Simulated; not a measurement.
# Bi2Ag2I2, r2SCAN0: a self-consistent calculation at fixed positions

Program: an electronic-structure code (development build), plane waves with its own PAW datasets. The cell is a known structure type with other elements put in, at an estimated volume. It was generated, and needn't be a real material.

## Input

Lengths are in Å, energies in eV and positions fractional. Keys for the starting density, mixing and convergence are left out.

```yaml
crystal:
  lattice:
    - [2.529597, 4.38139, 0.0]
    - [-2.529597, 4.38139, 0.0]
    - [0.0, 0.0, 9.568565]
  atoms:
    - { symbol: Bi, position: [0.3333, 0.3334, 0.75] }
    - { symbol: Bi, position: [0.6666, 0.6667, 0.25] }
    - { symbol: Ag, position: [0.0, 0.0, 0.0] }
    - { symbol: Ag, position: [0.0, 0.0, 0.5] }
    - { symbol: I, position: [0.3333, 0.3334, 0.25] }
    - { symbol: I, position: [0.6666, 0.6667, 0.75] }
kpoints:
  mp_grid: { grid: [3, 3, 1], shift: [0, 0, 0] }
magnetization:
  spin_polarized: false
scf:
  occupations: { method: fermi_dirac }
hamiltonian:
  pseudopotentials: { kind: paw }
  xc: r2scan0
basis:
  ecutwfc: 500
```

## Result

The hybrid ran on the mesh above. Its free energy and density were then corrected to a 4×4×2 mesh, by adding the change that an r2SCAN run showed between the two meshes.

- Free energy: -55074.7979 eV per cell, -9179.1330 eV per atom (its zero depends on the PAW datasets)
- Valence electrons: 102
- k-points at the start of the run: 4
- Spin: not polarised

Electrons near each atom are the smooth valence density's integral over a sphere (radii in Å: Bi 1.40, Ag 1.40, I 1.40). The spheres may overlap, only waves up to 11 Å⁻¹ are summed, and the values aren't ionic charges.

| Atom | Electrons |
|---|---|
| Bi 1 | 12.75 |
| Bi 2 | 12.75 |
| Ag 3 | 17.81 |
| Ag 4 | 17.81 |
| I 5 | 15.13 |
| I 6 | 15.13 |

Long-wave Fourier components of the smooth valence density, as its integral over the cell times exp(-iG·r), in electrons:

| h k l | d, Å | Re | Im |
|---|---|---|---|
| 0 0 2 | 4.784 | -17.2 | 0.00 |
| 0 1 0 | 4.381 | 7.17 | 0.01 |
| 1 0 0 | 4.381 | 7.17 | -0.01 |
| 1 1 0 | 4.381 | 7.19 | 0.00 |
| 0 1 1 | 3.984 | -3.89 | 0.00 |
| 0 1 -1 | 3.984 | 3.89 | 0.00 |
| 1 0 1 | 3.984 | -3.89 | 0.00 |
| 1 0 -1 | 3.984 | 3.89 | 0.00 |
| 1 1 1 | 3.984 | 3.89 | 0.00 |
| 1 1 -1 | 3.984 | -3.89 | 0.00 |
| 0 1 2 | 3.231 | 45.8 | -0.01 |
| 0 1 -2 | 3.231 | 45.8 | -0.01 |
| 1 0 2 | 3.231 | 45.8 | 0.01 |
| 1 0 -2 | 3.231 | 45.8 | 0.01 |

This state isn't known to be the ground state.
